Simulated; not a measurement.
# Yb4Mg2S8, revPBE: a self-consistent calculation at fixed positions

Program: an electronic-structure code (development build), plane waves with its own PAW datasets. The cell matches entry 1536470 of the Crystallography Open Database, at 1.041 times its volume per atom.

## Input

Lengths are in Å, energies in eV and positions fractional. Keys for the starting density, mixing and convergence are left out.

```yaml
crystal:
  lattice:
    - [0.0, 5.55306, 5.55306]
    - [5.55306, 0.0, 5.55306]
    - [5.55306, 5.55306, 0.0]
  atoms:
    - { symbol: Yb, position: [0.625, 0.625, 0.625] }
    - { symbol: Yb, position: [0.125, 0.625, 0.625] }
    - { symbol: Yb, position: [0.625, 0.625, 0.125] }
    - { symbol: Yb, position: [0.625, 0.125, 0.625] }
    - { symbol: Mg, position: [0.0, 0.0, 0.0] }
    - { symbol: Mg, position: [0.25, 0.25, 0.25] }
    - { symbol: S, position: [0.377, 0.377, 0.377] }
    - { symbol: S, position: [0.381, 0.873, 0.873] }
    - { symbol: S, position: [0.377, 0.377, 0.869] }
    - { symbol: S, position: [0.873, 0.381, 0.873] }
    - { symbol: S, position: [0.869, 0.377, 0.377] }
    - { symbol: S, position: [0.873, 0.873, 0.873] }
    - { symbol: S, position: [0.377, 0.869, 0.377] }
    - { symbol: S, position: [0.873, 0.873, 0.381] }
kpoints:
  mp_grid: { grid: [3, 3, 3], shift: [0.0, 0.0, 0.0] }
magnetization:
  spin_polarized: false
scf:
  occupations: { method: cold, width: 0.0717 }
  lower_state_search: "off"
hamiltonian:
  pseudopotentials: { kind: paw }
  xc: revpbe
basis:
  ecutwfc: 420
```

## Result

- Free energy: -66324.5035 eV per cell, -4737.4645 eV per atom (its zero depends on the PAW datasets)
- Energy extrapolated to zero smearing: -66324.5507 eV per cell
- Valence electrons: 164
- k-points at the start of the run: 4
- Spin: not polarised

Electrons near each atom are the smooth valence density's integral over a sphere (radii in Å: Yb 1.40, Mg 1.40, S 1.32). The spheres may overlap, only waves up to 11 Å⁻¹ are summed, and the values aren't ionic charges.

| Atom | Electrons |
|---|---|
| Yb 1 | 21.97 |
| Yb 2 | 21.97 |
| Yb 3 | 21.97 |
| Yb 4 | 21.97 |
| Mg 5 | 9.04 |
| Mg 6 | 9.04 |
| S 7 | 5.38 |
| S 8 | 5.38 |
| S 9 | 5.38 |
| S 10 | 5.38 |
| S 11 | 5.38 |
| S 12 | 5.38 |
| S 13 | 5.38 |
| S 14 | 5.38 |

Long-wave Fourier components of the smooth valence density, as its integral over the cell times exp(-iG·r), in electrons:

| h k l | d, Å | Re | Im |
|---|---|---|---|
| 0 0 1 | 6.412 | -22.1 | 22.1 |
| 0 1 0 | 6.412 | -22.1 | 22.1 |
| 1 0 0 | 6.412 | -22.1 | 22.1 |
| 1 1 1 | 6.412 | -22.1 | -22.1 |
| 0 1 -1 | 3.927 | 15.6 | 0.00 |
| 1 0 -1 | 3.927 | 15.6 | 0.00 |
| 1 1 2 | 3.927 | 15.6 | 0.00 |
| 1 2 1 | 3.927 | 15.6 | 0.00 |
| 1 -1 0 | 3.927 | 15.6 | 0.00 |
| 2 1 1 | 3.927 | 15.6 | 0.00 |
| 0 1 2 | 3.349 | 31.8 | 31.8 |
| 0 2 1 | 3.349 | 31.8 | 31.8 |
| 1 0 2 | 3.349 | 31.8 | 31.8 |
| 1 1 -1 | 3.349 | 31.8 | -31.8 |

This state isn't known to be the ground state.
